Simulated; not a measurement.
# Ru6Tm2B4, PBE: a self-consistent calculation at fixed positions

Program: an electronic-structure code (development build), plane waves with its own PAW datasets. The cell is a slab in vacuum. It was generated, and needn't be a real material.

## Input

Lengths are in Å, energies in eV and positions fractional. Keys for the starting density, mixing and convergence are left out.

```yaml
crystal:
  lattice:
    - [9.756568, 0.0, 0.0]
    - [-0.061041, 3.013355, 0.0]
    - [0.0, 0.0, 18.184202]
  atoms:
    - { symbol: Ru, position: [0.630008, 0.530025, 0.039932] }
    - { symbol: Ru, position: [0.128454, 0.533667, 0.202061] }
    - { symbol: Ru, position: [0.389428, 0.565026, 0.106555] }
    - { symbol: Ru, position: [0.88684, 0.462323, 0.264788] }
    - { symbol: Ru, position: [0.907323, 0.588711, 0.113006] }
    - { symbol: Ru, position: [0.387357, 0.528014, 0.26406] }
    - { symbol: Tm, position: [0.12876, 0.021254, 0.036885] }
    - { symbol: Tm, position: [0.642056, 0.965065, 0.181903] }
    - { symbol: B, position: [0.459154, 0.986944, 0.038469] }
    - { symbol: B, position: [0.961274, 0.078276, 0.186899] }
    - { symbol: B, position: [0.790285, 0.051016, 0.037177] }
    - { symbol: B, position: [0.312302, 0.014292, 0.181363] }
kpoints:
  mp_grid: { grid: [2, 6, 1], shift: [0.0, 0.0, 0.0] }
magnetization:
  spin_polarized: false
scf:
  occupations: { method: fermi_dirac }
  lower_state_search: "off"
hamiltonian:
  pseudopotentials: { kind: paw }
  xc: pbe
basis:
  ecutwfc: 420
```

## Result

- Free energy: -61712.4393 eV per cell, -5142.7033 eV per atom (its zero depends on the PAW datasets)
- Energy extrapolated to zero smearing: -61711.8847 eV per cell
- Valence electrons: 154
- k-points at the start of the run: 8
- Spin: not polarised

Electrons near each atom are the smooth valence density's integral over a sphere (radii in Å: Ru 1.40, Tm 1.40, B 1.15). The spheres may overlap, only waves up to 11 Å⁻¹ are summed, and the values aren't ionic charges.

| Atom | Electrons |
|---|---|
| Ru 1 | 15.29 |
| Ru 2 | 15.17 |
| Ru 3 | 15.61 |
| Ru 4 | 15.12 |
| Ru 5 | 15.42 |
| Ru 6 | 14.94 |
| Tm 7 | 20.93 |
| Tm 8 | 20.93 |
| B 9 | 3.00 |
| B 10 | 3.35 |
| B 11 | 2.64 |
| B 12 | 2.93 |

Long-wave Fourier components of the smooth valence density, as its integral over the cell times exp(-iG·r), in electrons:

| h k l | d, Å | Re | Im |
|---|---|---|---|
| 0 0 1 | 18.184 | 80.9 | -103 |
| 1 0 0 | 9.755 | 2.03 | 0.17 |
| 0 0 2 | 9.092 | -16.8 | -72.8 |
| 1 0 1 | 8.596 | 3.33 | -1.49 |
| 1 0 -1 | 8.596 | -1.19 | -0.49 |
| 1 0 2 | 6.651 | 4.06 | -3.36 |
| 1 0 -2 | 6.651 | -1.59 | -5.87 |
| 0 0 3 | 6.061 | -11.7 | -7.56 |
| 1 0 3 | 5.148 | 3.38 | -7.40 |
| 1 0 -3 | 5.148 | 5.68 | -9.48 |
| 2 0 0 | 4.877 | 5.46 | -9.01 |
| 2 0 1 | 4.711 | 8.56 | -27.2 |
| 2 0 -1 | 4.711 | -4.70 | -18.4 |
| 0 0 4 | 4.546 | 22.4 | -12.9 |

This state isn't known to be the ground state.
